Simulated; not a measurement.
# O7SrAl2B2, PBEsol: a self-consistent calculation at fixed positions

Program: an electronic-structure code (development build), plane waves with its own PAW datasets. The cell is a slab in vacuum. It was generated, and needn't be a real material.

## Input

Lengths are in Å, energies in eV and positions fractional. Keys for the starting density, mixing and convergence are left out.

```yaml
crystal:
  lattice:
    - [4.758151, 0.0, 0.0]
    - [2.195042, 4.100675, 0.0]
    - [0.0, 0.0, 23.48404307]
  atoms:
    - { symbol: O, position: [0.27808, 0.280811, 0.53274918] }
    - { symbol: O, position: [0.962099, 0.645484, 0.63418756] }
    - { symbol: O, position: [0.168201, 0.051593, 0.6380521] }
    - { symbol: O, position: [0.617174, 0.244012, 0.63313046] }
    - { symbol: O, position: [0.351767, 0.940918, 0.43523432] }
    - { symbol: O, position: [0.903555, 0.58139, 0.43323876] }
    - { symbol: O, position: [0.575955, 0.3966, 0.43662744] }
    - { symbol: Sr, position: [0.002041, 0.907288, 0.3619479] }
    - { symbol: Al, position: [0.266856, 0.324026, 0.61199048] }
    - { symbol: Al, position: [0.294967, 0.3113, 0.4665536] }
    - { symbol: B, position: [0.619107, 0.631593, 0.43190065] }
    - { symbol: B, position: [0.947459, 0.994212, 0.63707321] }
kpoints:
  mp_grid: { grid: [4, 5, 1], shift: [0.0, 0.0, 0.0] }
magnetization:
  spin_polarized: false
scf:
  occupations: { method: fermi_dirac }
  lower_state_search: "off"
hamiltonian:
  pseudopotentials: { kind: paw }
  xc: pbesol
efield:
  axis: 3
  dipole_correction: true
basis:
  ecutwfc: 420
```

## Result

- Free energy: -8779.5918 eV per cell, -731.6327 eV per atom (its zero depends on the PAW datasets)
- Energy extrapolated to zero smearing: -8779.5049 eV per cell
- Valence electrons: 64
- k-points at the start of the run: 11
- Spin: not polarised

Electrons near each atom are the smooth valence density's integral over a sphere (radii in Å: O 0.95, Sr 1.40, Al 1.40, B 1.15). The spheres may overlap, only waves up to 11 Å⁻¹ are summed, and the values aren't ionic charges.

| Atom | Electrons |
|---|---|
| O 1 | 5.82 |
| O 2 | 5.75 |
| O 3 | 6.10 |
| O 4 | 5.86 |
| O 5 | 5.91 |
| O 6 | 6.03 |
| O 7 | 6.12 |
| Sr 8 | 8.00 |
| Al 9 | 5.64 |
| Al 10 | 5.04 |
| B 11 | 6.68 |
| B 12 | 5.22 |

Long-wave Fourier components of the smooth valence density, as the integral over the cell of the density times exp(-iG·r), in electrons:

| h k l | d, Å | Re | Im |
|---|---|---|---|
| 0 0 1 | 23.484 | -50.2 | 2.49 |
| 0 0 2 | 11.742 | 18.2 | -0.21 |
| 0 0 3 | 7.828 | 11.7 | -8.09 |
| 0 0 4 | 5.871 | -23.7 | 18.2 |
| 0 0 5 | 4.697 | 16.9 | -23.0 |
| 1 0 0 | 4.195 | 5.46 | -4.39 |
| 1 0 1 | 4.130 | 0.15 | 5.24 |
| 1 0 -1 | 4.130 | -3.77 | 3.34 |
| 0 1 0 | 4.101 | 1.83 | -3.91 |
| 0 1 1 | 4.040 | 7.76 | 4.50 |
| 0 1 -1 | 4.040 | -6.38 | 3.61 |
| 1 1 0 | 4.035 | -1.19 | 2.70 |
| 1 1 1 | 3.977 | 0.53 | -4.33 |
| 1 1 -1 | 3.977 | 5.60 | 2.13 |

This state isn't known to be the ground state.
